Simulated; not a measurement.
# O2H2, r2SCAN: a self-consistent calculation at fixed positions

Program: an electronic-structure code (development build), plane waves with its own PAW datasets. The system is an isolated atom, molecule or cluster in a periodic box.

## Input

Lengths are in Å, energies in eV and positions fractional. Keys for the starting density, mixing and convergence are left out.

```yaml
crystal:
  lattice:
    - [12.490349, 0.0, 0.0]
    - [0.0, 13.025182, 0.0]
    - [0.0, 0.0, 11.901048]
  atoms:
    - { symbol: O, position: [0.507098832, 0.445406697, 0.465761257] }
    - { symbol: O, position: [0.443786406, 0.528517285, 0.501335783] }
    - { symbol: H, position: [0.556213594, 0.425563886, 0.534238743] }
    - { symbol: H, position: [0.492086042, 0.574436114, 0.488771417] }
kpoints:
  mp_grid: { grid: [1, 1, 1], shift: [0.0, 0.0, 0.0] }
magnetization:
  spin_polarized: false
scf:
  occupations: { method: fermi_dirac }
  lower_state_search: "off"
hamiltonian:
  pseudopotentials: { kind: paw }
  xc: r2scan
basis:
  ecutwfc: 500
```

## Result

- Free energy: -1164.5929 eV per cell, -291.1482 eV per atom (its zero depends on the PAW datasets)
- Energy extrapolated to zero smearing: -1164.5929 eV per cell
- Valence electrons: 14
- k-points at the start of the run: 1
- Spin: not polarised

Electrons near each atom are the smooth valence density's integral over a sphere (radii in Å: O 0.95, H 0.66). The spheres may overlap, only waves up to 11 Å⁻¹ are summed, and the values aren't ionic charges.

| Atom | Electrons |
|---|---|
| O 1 | 5.84 |
| O 2 | 6.01 |
| H 3 | 0.87 |
| H 4 | 1.39 |

Long-wave Fourier components of the smooth valence density, as its integral over the cell times exp(-iG·r), in electrons:

| h k l | d, Å | Re | Im |
|---|---|---|---|
| 0 1 0 | 13.025 | -13.1 | -0.99 |
| 1 0 0 | 12.490 | -13.3 | -1.67 |
| 0 0 1 | 11.901 | -13.5 | -1.17 |
| 1 1 0 | 9.015 | 13.0 | 2.65 |
| 1 -1 0 | 9.015 | 11.8 | 0.61 |
| 0 1 1 | 8.786 | 12.3 | 1.99 |
| 0 1 -1 | 8.786 | 13.0 | -0.17 |
| 1 0 1 | 8.616 | 12.8 | 2.79 |
| 1 0 -1 | 8.616 | 12.7 | 0.49 |
| 1 1 1 | 7.186 | -12.2 | -3.61 |
| 1 1 -1 | 7.186 | -12.8 | -1.48 |
| 1 -1 1 | 7.186 | -11.8 | -1.72 |
| 1 -1 -1 | 7.186 | -11.0 | 0.40 |
| 0 2 0 | 6.513 | 10.7 | 1.64 |

This state isn't known to be the ground state.
